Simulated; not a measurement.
# Ti2Pr2Ge2, a composed functional: a self-consistent calculation at fixed positions

Program: an electronic-structure code (development build), plane waves with its own PAW datasets. The cell matches entry 1526895 of the Crystallography Open Database, at 0.988 times its volume per atom.

## Input

Lengths are in Å, energies in eV and positions fractional. Keys for the starting density, mixing and convergence are left out.

```yaml
crystal:
  lattice:
    - [4.100773, 0.0, 0.0]
    - [0.0, 4.100773, 0.0]
    - [0.0, 0.0, 7.840973]
  atoms:
    - { symbol: Ti, position: [0.75, 0.25, 0.0] }
    - { symbol: Ti, position: [0.25, 0.75, 0.0] }
    - { symbol: Pr, position: [0.25, 0.25, 0.65] }
    - { symbol: Pr, position: [0.75, 0.75, 0.35] }
    - { symbol: Ge, position: [0.25, 0.25, 0.222] }
    - { symbol: Ge, position: [0.75, 0.75, 0.778] }
kpoints:
  mp_grid: { grid: [5, 5, 3], shift: [0.0, 0.0, 0.5] }
magnetization:
  spin_polarized: false
scf:
  occupations: { method: fermi_dirac, width: 0.0587 }
  lower_state_search: "off"
hamiltonian:
  pseudopotentials: { kind: paw }
  xc: { exchange: b88, correlation: lyp }
basis:
  ecutwfc: 420
```

## Result

- Free energy: -27532.3975 eV per cell, -4588.7329 eV per atom (its zero depends on the PAW datasets)
- Energy extrapolated to zero smearing: -27532.2248 eV per cell
- Valence electrons: 78
- k-points at the start of the run: 12
- Spin: not polarised

Electrons near each atom are the smooth valence density's integral over a sphere (radii in Å: Ti 1.40, Pr 1.40, Ge 1.40). The spheres may overlap, only waves up to 11 Å⁻¹ are summed, and the values aren't ionic charges.

| Atom | Electrons |
|---|---|
| Ti 1 | 10.97 |
| Ti 2 | 10.97 |
| Pr 3 | 10.48 |
| Pr 4 | 10.48 |
| Ge 5 | 13.22 |
| Ge 6 | 13.22 |

Long-wave Fourier components of the smooth valence density, as its integral over the cell times exp(-iG·r), in electrons:

| h k l | d, Å | Re | Im |
|---|---|---|---|
| 0 0 1 | 7.841 | 13.4 | 0.00 |
| 0 0 2 | 3.921 | -8.23 | 0.00 |
| 0 1 1 | 3.634 | -9.72 | 0.00 |
| 0 1 -1 | 3.634 | 9.72 | 0.00 |
| 1 0 1 | 3.634 | -9.72 | 0.00 |
| 1 0 -1 | 3.634 | 9.72 | 0.00 |
| 1 1 0 | 2.900 | -15.6 | 0.00 |
| 1 -1 0 | 2.900 | 15.6 | 0.00 |
| 0 1 2 | 2.834 | -16.2 | 0.00 |
| 0 1 -2 | 2.834 | 16.2 | 0.00 |
| 1 0 2 | 2.834 | -16.2 | 0.00 |
| 1 0 -2 | 2.834 | 16.2 | 0.00 |
| 1 1 1 | 2.720 | 15.9 | 0.00 |
| 1 1 -1 | 2.720 | 15.9 | 0.00 |

This state isn't known to be the ground state.
